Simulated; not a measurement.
# Mg2As2Ca, r2SCAN: a self-consistent calculation at fixed positions

Program: an electronic-structure code (development build), plane waves with its own PAW datasets. The cell is a known structure type with other elements put in, at an estimated volume. It was generated, and needn't be a real material.

## Input

Lengths are in Å, energies in eV and positions fractional. Keys for the starting density, mixing and convergence are left out.

```yaml
crystal:
  lattice:
    - [4.460847, 0.0, 0.0]
    - [-2.230424, 3.863208, 0.0]
    - [0.0, 0.0, 7.431582]
  atoms:
    - { symbol: Mg, position: [0.3333, 0.6667, 0.6286] }
    - { symbol: Mg, position: [0.6667, 0.3333, 0.3714] }
    - { symbol: As, position: [0.3333, 0.6667, 0.2571] }
    - { symbol: As, position: [0.6667, 0.3333, 0.7429] }
    - { symbol: Ca, position: [0.0, 0.0, 0.0] }
kpoints:
  mp_grid: { grid: [5, 5, 3], shift: [0.0, 0.0, 0.0] }
magnetization:
  spin_polarized: false
scf:
  occupations: { method: fermi_dirac }
  lower_state_search: "off"
hamiltonian:
  pseudopotentials: { kind: paw }
  xc: r2scan
basis:
  ecutwfc: 500
```

## Result

- Free energy: -15409.1462 eV per cell, -3081.8292 eV per atom (its zero depends on the PAW datasets)
- Energy extrapolated to zero smearing: -15409.1462 eV per cell
- Valence electrons: 60
- k-points at the start of the run: 24
- Spin: not polarised

Electrons near each atom are the smooth valence density's integral over a sphere (radii in Å: Mg 1.40, As 1.40, Ca 1.40). The spheres may overlap, only waves up to 11 Å⁻¹ are summed, and the values aren't ionic charges.

| Atom | Electrons |
|---|---|
| Mg 1 | 8.90 |
| Mg 2 | 8.90 |
| As 3 | 14.19 |
| As 4 | 14.19 |
| Ca 5 | 8.30 |

Long-wave Fourier components of the smooth valence density, as its integral over the cell times exp(-iG·r), in electrons:

| h k l | d, Å | Re | Im |
|---|---|---|---|
| 0 0 1 | 7.432 | -5.23 | 0.00 |
| 0 1 0 | 3.863 | -12.9 | 0.00 |
| 1 0 0 | 3.863 | -12.9 | 0.00 |
| 1 -1 0 | 3.863 | -12.9 | 0.00 |
| 0 0 2 | 3.716 | -17.2 | 0.00 |
| 0 1 1 | 3.428 | 21.6 | 0.00 |
| 0 1 -1 | 3.428 | 2.04 | 0.00 |
| 1 0 1 | 3.428 | 2.04 | 0.00 |
| 1 0 -1 | 3.428 | 21.6 | 0.00 |
| 1 -1 1 | 3.428 | 21.6 | 0.00 |
| 1 -1 -1 | 3.428 | 2.04 | 0.00 |
| 0 1 2 | 2.678 | 24.8 | 0.00 |
| 0 1 -2 | 2.678 | 4.41 | 0.00 |
| 1 0 2 | 2.678 | 4.41 | 0.00 |

This state isn't known to be the ground state.
